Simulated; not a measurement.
# Mo2I2O8, a composed functional: a self-consistent calculation at fixed positions

Program: an electronic-structure code (development build), plane waves with its own PAW datasets. The cell is a known structure type with other elements put in, at an estimated volume. It was generated, and needn't be a real material.

## Input

Lengths are in Å, energies in eV and positions fractional. Keys for the starting density, mixing and convergence are left out.

```yaml
crystal:
  lattice:
    - [5.43072965, 0.0, 0.0]
    - [0.0, 6.62693955, 0.0]
    - [-0.05209497, 0.0, 5.72896603]
  atoms:
    - { symbol: Mo, position: [0.0, 0.185, 0.25] }
    - { symbol: Mo, position: [0.0, 0.815, 0.75] }
    - { symbol: I, position: [0.5, 0.67338, 0.25] }
    - { symbol: I, position: [0.5, 0.32662, 0.75] }
    - { symbol: O, position: [0.2179, 0.8928, 0.0646] }
    - { symbol: O, position: [0.7821, 0.8928, 0.4354] }
    - { symbol: O, position: [0.7821, 0.1072, 0.9354] }
    - { symbol: O, position: [0.2179, 0.1072, 0.5646] }
    - { symbol: O, position: [0.2551, 0.3772, 0.1021] }
    - { symbol: O, position: [0.7449, 0.3772, 0.3979] }
    - { symbol: O, position: [0.7449, 0.6228, 0.8979] }
    - { symbol: O, position: [0.2551, 0.6228, 0.6021] }
kpoints:
  mp_grid: { grid: [4, 3, 3], shift: [0.0, 0.0, 0.5] }
magnetization:
  spin_polarized: false
scf:
  occupations: { method: fermi_dirac }
  lower_state_search: "off"
hamiltonian:
  pseudopotentials: { kind: paw }
  xc: { exchange: b88, correlation: pbe }
basis:
  ecutwfc: 420
```

## Result

- Free energy: -29545.9543 eV per cell, -2462.1629 eV per atom (its zero depends on the PAW datasets)
- Energy extrapolated to zero smearing: -29545.7967 eV per cell
- Valence electrons: 110
- k-points at the start of the run: 14
- Spin: not polarised

Electrons near each atom are the smooth valence density's integral over a sphere (radii in Å: Mo 1.40, I 1.40, O 0.95). The spheres may overlap, only waves up to 11 Å⁻¹ are summed, and the values aren't ionic charges.

| Atom | Electrons |
|---|---|
| Mo 1 | 12.17 |
| Mo 2 | 12.17 |
| I 3 | 14.69 |
| I 4 | 14.69 |
| O 5 | 5.44 |
| O 6 | 5.44 |
| O 7 | 5.44 |
| O 8 | 5.44 |
| O 9 | 5.46 |
| O 10 | 5.46 |
| O 11 | 5.46 |
| O 12 | 5.46 |

Long-wave Fourier components of the smooth valence density, as its integral over the cell times exp(-iG·r), in electrons:

| h k l | d, Å | Re | Im |
|---|---|---|---|
| 0 1 0 | 6.627 | -2.69 | 0.00 |
| 1 0 0 | 5.431 | -1.85 | 0.00 |
| 0 1 1 | 4.334 | 0.58 | 0.00 |
| 0 1 -1 | 4.334 | -0.58 | 0.00 |
| 1 1 0 | 4.200 | 22.8 | 0.00 |
| 1 -1 0 | 4.200 | 22.8 | 0.00 |
| 1 1 -1 | 3.399 | 33.5 | 0.00 |
| 1 -1 -1 | 3.399 | -33.5 | 0.00 |
| 1 1 1 | 3.376 | -33.2 | 0.00 |
| 1 -1 1 | 3.376 | 33.2 | 0.00 |
| 0 2 0 | 3.313 | -18.8 | 0.00 |
| 0 2 1 | 2.868 | -9.27 | 0.00 |
| 0 2 -1 | 2.868 | 9.27 | 0.00 |
| 0 0 2 | 2.865 | -16.8 | 0.00 |

This state isn't known to be the ground state.
